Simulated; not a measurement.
# Rh10P5, a composed functional: a self-consistent calculation at fixed positions

Program: an electronic-structure code (development build), plane waves with its own PAW datasets. The cell is a slab in vacuum. It was generated, and needn't be a real material.

## Input

Lengths are in Å, energies in eV and positions fractional. Keys for the starting density, mixing and convergence are left out.

```yaml
crystal:
  lattice:
    - [3.833021, 0.0, 0.0]
    - [1.903943, -3.299939, 0.0]
    - [0.0, 0.0, 25.499567]
  atoms:
    - { symbol: Rh, position: [0.462835, 0.474276, 0.092546] }
    - { symbol: Rh, position: [0.801535, 0.761162, 0.214072] }
    - { symbol: Rh, position: [0.109916, 0.0847, 0.340832] }
    - { symbol: Rh, position: [0.459961, 0.341249, 0.458035] }
    - { symbol: Rh, position: [0.813301, 0.6531, 0.58287] }
    - { symbol: Rh, position: [0.838767, 0.817513, 0.032029] }
    - { symbol: Rh, position: [0.181465, 0.100093, 0.155033] }
    - { symbol: Rh, position: [0.463926, 0.427955, 0.279941] }
    - { symbol: Rh, position: [0.780797, 0.71061, 0.396574] }
    - { symbol: Rh, position: [0.110847, 0.007236, 0.522297] }
    - { symbol: P, position: [0.140782, 0.169366, 0.062442] }
    - { symbol: P, position: [0.490163, 0.455057, 0.184229] }
    - { symbol: P, position: [0.825903, 0.750199, 0.30635] }
    - { symbol: P, position: [0.121887, 0.046156, 0.425717] }
    - { symbol: P, position: [0.444539, 0.351515, 0.549584] }
kpoints:
  mp_grid: { grid: [5, 6, 1], shift: [0.5, 0.5, 0.0] }
magnetization:
  spin_polarized: false
scf:
  occupations: { method: fermi_dirac, width: 0.1139 }
  lower_state_search: "off"
hamiltonian:
  pseudopotentials: { kind: paw }
  xc: { exchange: { rpbe: 0.81, slater: 0.19 }, correlation: pbe }
basis:
  ecutwfc: 420
```

## Result

- Free energy: -67514.2464 eV per cell, -4500.9498 eV per atom (its zero depends on the PAW datasets)
- Energy extrapolated to zero smearing: -67514.1134 eV per cell
- Valence electrons: 195
- k-points at the start of the run: 15
- Spin: not polarised

Electrons near each atom are the smooth valence density's integral over a sphere (radii in Å: Rh 1.40, P 1.39). The spheres may overlap, only waves up to 11 Å⁻¹ are summed, and the values aren't ionic charges.

| Atom | Electrons |
|---|---|
| Rh 1 | 16.82 |
| Rh 2 | 16.83 |
| Rh 3 | 16.99 |
| Rh 4 | 16.77 |
| Rh 5 | 16.40 |
| Rh 6 | 16.46 |
| Rh 7 | 16.85 |
| Rh 8 | 16.79 |
| Rh 9 | 16.92 |
| Rh 10 | 16.75 |
| P 11 | 5.58 |
| P 12 | 5.83 |
| P 13 | 5.87 |
| P 14 | 5.92 |
| P 15 | 5.58 |

Long-wave Fourier components of the smooth valence density, as the integral over the cell of the density times exp(-iG·r), in electrons:

| h k l | d, Å | Re | Im |
|---|---|---|---|
| 0 0 1 | 25.500 | -33.7 | -89.4 |
| 0 0 2 | 12.750 | 24.7 | -20.4 |
| 0 0 3 | 8.500 | -12.9 | -9.58 |
| 0 0 4 | 6.375 | -0.07 | -25.8 |
| 0 0 5 | 5.100 | 5.90 | 2.26 |
| 0 0 6 | 4.250 | -7.70 | -16.3 |
| 0 0 7 | 3.643 | 7.24 | -12.0 |
| 1 0 0 | 3.320 | 5.18 | 7.21 |
| 1 1 0 | 3.309 | -5.46 | 3.59 |
| 0 1 0 | 3.300 | -1.34 | 10.3 |
| 1 0 1 | 3.292 | -9.38 | 5.16 |
| 1 0 -1 | 3.292 | -1.83 | -5.18 |
| 1 1 1 | 3.282 | 2.87 | 6.99 |
| 1 1 -1 | 3.282 | -0.02 | 12.6 |

This state isn't known to be the ground state.
